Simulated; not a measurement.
# S4Tl2In2, PBE0: a self-consistent calculation at fixed positions

Program: an electronic-structure code (development build), plane waves with its own PAW datasets. The cell is strained, with displaced atoms. It was generated, and needn't be a real material.

## Input

Lengths are in Å, energies in eV and positions fractional. Keys for the starting density, mixing and convergence are left out.

```yaml
crystal:
  lattice:
    - [3.828795, -0.038027, -0.063807]
    - [-1.94733, 3.231329, 0.005586]
    - [-0.247899, -0.118067, 14.730187]
  atoms:
    - { symbol: S, position: [0.31634, 0.655343, 0.581772] }
    - { symbol: S, position: [0.647839, 0.319288, 0.09381] }
    - { symbol: S, position: [0.322418, 0.668376, 0.921161] }
    - { symbol: S, position: [0.726474, 0.386525, 0.400741] }
    - { symbol: Tl, position: [0.391908, 0.707257, 0.244628] }
    - { symbol: Tl, position: [0.625551, 0.293476, 0.742174] }
    - { symbol: In, position: [0.957306, 0.936859, 0.994944] }
    - { symbol: In, position: [0.032049, 0.029236, 0.4977] }
kpoints:
  mp_grid: { grid: [3, 3, 1], shift: [0, 0, 0] }
magnetization:
  spin_polarized: false
scf:
  occupations: { method: fermi_dirac, width: 0.0819 }
hamiltonian:
  pseudopotentials: { kind: paw }
  xc: pbe0
basis:
  ecutwfc: 420
```

## Result

The hybrid ran on the mesh above. Its free energy and density were then corrected to a 6×6×2 mesh, by adding the change that a PBE run showed between the two meshes.

- Free energy: -37705.7677 eV per cell, -4713.2210 eV per atom (its zero depends on the PAW datasets)
- Valence electrons: 76
- k-points at the start of the run: 5
- Spin: not polarised

Electrons near each atom are the smooth valence density's integral over a sphere (radii in Å: S 1.32, Tl 1.40, In 1.40). The spheres may overlap, only waves up to 11 Å⁻¹ are summed, and the values aren't ionic charges.

| Atom | Electrons |
|---|---|
| S 1 | 5.49 |
| S 2 | 5.41 |
| S 3 | 5.55 |
| S 4 | 5.39 |
| Tl 5 | 11.18 |
| Tl 6 | 11.14 |
| In 7 | 11.66 |
| In 8 | 11.57 |

Long-wave Fourier components of the smooth valence density, as the integral over the cell of the density times exp(-iG·r), in electrons:

| h k l | d, Å | Re | Im |
|---|---|---|---|
| 0 0 1 | 14.723 | -0.02 | -0.85 |
| 0 0 2 | 7.361 | 9.73 | -0.80 |
| 0 0 3 | 4.907 | 1.10 | 0.82 |
| 0 0 4 | 3.681 | 25.3 | 4.07 |
| 1 -1 0 | 3.318 | 2.74 | -0.96 |
| 1 0 0 | 3.258 | -0.44 | 1.03 |
| 1 -1 -1 | 3.251 | -7.89 | -0.06 |
| 1 -1 1 | 3.222 | 7.92 | -0.95 |
| 0 1 0 | 3.212 | 4.39 | 2.08 |
| 1 0 -1 | 3.206 | 2.99 | 2.18 |
| 1 0 1 | 3.156 | -5.59 | 3.53 |
| 0 1 -1 | 3.149 | -8.42 | 3.94 |
| 0 1 1 | 3.127 | 9.37 | 5.05 |
| 1 -1 -2 | 3.048 | 18.9 | -1.66 |

This state isn't known to be the ground state.
